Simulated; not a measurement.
# O8Zn4Sr4, r2SCAN: a self-consistent calculation at fixed positions

Program: an electronic-structure code (development build), plane waves with its own PAW datasets. The cell is strained, with displaced atoms. It was generated, and needn't be a real material.

## Input

Lengths are in Å, energies in eV and positions fractional. Keys for the starting density, mixing and convergence are left out.

```yaml
crystal:
  lattice:
    - [3.415616, -0.002876, -0.051437]
    - [-0.005013, 5.839061, 0.009775]
    - [-0.174579, 0.019031, 11.199425]
  atoms:
    - { symbol: O, position: [0.232784, 0.24018, 0.479064] }
    - { symbol: O, position: [0.785849, 0.257178, 0.964002] }
    - { symbol: O, position: [0.732227, 0.748029, 0.53284] }
    - { symbol: O, position: [0.260716, 0.750259, 0.035517] }
    - { symbol: Zn, position: [0.288194, 0.765328, 0.619299] }
    - { symbol: Zn, position: [0.77595, 0.700455, 0.121762] }
    - { symbol: Zn, position: [0.761761, 0.203679, 0.364807] }
    - { symbol: Zn, position: [0.29112, 0.294625, 0.875457] }
    - { symbol: O, position: [0.269565, 0.06817, 0.740747] }
    - { symbol: O, position: [0.724577, 0.444043, 0.225863] }
    - { symbol: O, position: [0.759545, 0.938086, 0.244143] }
    - { symbol: O, position: [0.219762, 0.55661, 0.745344] }
    - { symbol: Sr, position: [0.252842, 0.180559, 0.135738] }
    - { symbol: Sr, position: [0.782948, 0.315755, 0.628738] }
    - { symbol: Sr, position: [0.690906, 0.835586, 0.853942] }
    - { symbol: Sr, position: [0.189617, 0.690759, 0.379193] }
kpoints:
  mp_grid: { grid: [5, 3, 2], shift: [0.5, 0.5, 0.0] }
magnetization:
  spin_polarized: false
scf:
  occupations: { method: gaussian, width: 0.1764 }
  lower_state_search: "off"
hamiltonian:
  pseudopotentials: { kind: paw }
  xc: r2scan
basis:
  ecutwfc: 500
```

## Result

- Free energy: -32086.1903 eV per cell, -2005.3869 eV per atom (its zero depends on the PAW datasets)
- Energy extrapolated to zero smearing: -32086.1903 eV per cell
- Valence electrons: 136
- k-points at the start of the run: 16
- Spin: not polarised

Electrons near each atom are the smooth valence density's integral over a sphere (radii in Å: O 0.95, Zn 1.40, Sr 1.40). The spheres may overlap, only waves up to 11 Å⁻¹ are summed, and the values aren't ionic charges.

| Atom | Electrons |
|---|---|
| O 1 | 5.63 |
| O 2 | 5.66 |
| O 3 | 5.73 |
| O 4 | 5.66 |
| Zn 5 | 11.99 |
| Zn 6 | 11.95 |
| Zn 7 | 11.38 |
| Zn 8 | 11.66 |
| O 9 | 5.71 |
| O 10 | 5.71 |
| O 11 | 5.72 |
| O 12 | 5.74 |
| Sr 13 | 8.16 |
| Sr 14 | 8.21 |
| Sr 15 | 8.14 |
| Sr 16 | 8.13 |

Long-wave Fourier components of the smooth valence density, as the integral over the cell of the density times exp(-iG·r), in electrons:

| h k l | d, Å | Re | Im |
|---|---|---|---|
| 0 0 1 | 11.195 | -0.41 | 0.58 |
| 0 1 0 | 5.839 | -1.00 | -0.16 |
| 0 0 2 | 5.598 | -4.62 | -4.24 |
| 0 1 1 | 5.184 | 0.18 | -3.08 |
| 0 1 -1 | 5.170 | -0.15 | -0.52 |
| 0 1 2 | 4.048 | 20.5 | 5.65 |
| 0 1 -2 | 4.034 | -23.6 | -1.70 |
| 0 0 3 | 3.732 | -3.58 | 0.67 |
| 1 0 0 | 3.414 | -0.65 | 0.25 |
| 1 0 -1 | 3.294 | -27.2 | 6.97 |
| 1 0 1 | 3.238 | 23.0 | -4.05 |
| 0 1 3 | 3.149 | 4.50 | -1.24 |
| 0 1 -3 | 3.140 | -3.28 | -0.52 |
| 1 0 -2 | 2.955 | 1.11 | -1.92 |

This state isn't known to be the ground state.
